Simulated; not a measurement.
# La2O2F2, PBE: a self-consistent calculation at fixed positions

Program: an electronic-structure code (development build), plane waves with its own PAW datasets. The cell matches entry 9009072 of the Crystallography Open Database, at 0.984 times its volume per atom.

## Input

Lengths are in Å, energies in eV and positions fractional. Keys for the starting density, mixing and convergence are left out.

```yaml
crystal:
  lattice:
    - [4.068775, 0.0, 0.0]
    - [0.0, 4.068775, 0.0]
    - [0.0, 0.0, 5.820208]
  atoms:
    - { symbol: La, position: [0.0, 0.5, 0.778] }
    - { symbol: La, position: [0.5, 0.0, 0.222] }
    - { symbol: O, position: [0.0, 0.0, 0.5] }
    - { symbol: O, position: [0.5, 0.5, 0.5] }
    - { symbol: F, position: [0.0, 0.0, 0.0] }
    - { symbol: F, position: [0.5, 0.5, 0.0] }
kpoints:
  mp_grid: { grid: [5, 5, 3], shift: [0.5, 0.5, 0.5] }
magnetization:
  spin_polarized: false
scf:
  occupations: { method: cold, width: 0.0119 }
  lower_state_search: "off"
hamiltonian:
  pseudopotentials: { kind: paw }
  xc: pbe
basis:
  ecutwfc: 420
```

## Result

- Free energy: -15261.2412 eV per cell, -2543.5402 eV per atom (its zero depends on the PAW datasets)
- Energy extrapolated to zero smearing: -15261.2412 eV per cell
- Valence electrons: 48
- k-points at the start of the run: 12
- Spin: not polarised

Electrons near each atom are the smooth valence density's integral over a sphere (radii in Å: La 1.40, O 0.95, F 0.96). The spheres may overlap, only waves up to 11 Å⁻¹ are summed, and the values aren't ionic charges.

| Atom | Electrons |
|---|---|
| La 1 | 8.21 |
| La 2 | 8.21 |
| O 3 | 5.56 |
| O 4 | 5.56 |
| F 5 | 6.79 |
| F 6 | 6.79 |

Long-wave Fourier components of the smooth valence density, as its integral over the cell times exp(-iG·r), in electrons:

| h k l | d, Å | Re | Im |
|---|---|---|---|
| 0 0 1 | 5.820 | 4.17 | 0.00 |
| 0 1 1 | 3.335 | 0.00 | -9.45 |
| 0 1 -1 | 3.335 | 0.00 | 9.45 |
| 1 0 1 | 3.335 | 0.00 | 9.45 |
| 1 0 -1 | 3.335 | 0.00 | -9.45 |
| 0 0 2 | 2.910 | 12.6 | 0.00 |
| 1 1 0 | 2.877 | 12.1 | 0.00 |
| 1 -1 0 | 2.877 | 12.1 | 0.00 |
| 1 1 1 | 2.579 | 0.85 | 0.00 |
| 1 1 -1 | 2.579 | 0.85 | 0.00 |
| 1 -1 1 | 2.579 | 0.85 | 0.00 |
| 1 -1 -1 | 2.579 | 0.85 | 0.00 |
| 0 1 2 | 2.367 | 0.00 | -1.96 |
| 0 1 -2 | 2.367 | 0.00 | 1.96 |

This state isn't known to be the ground state.
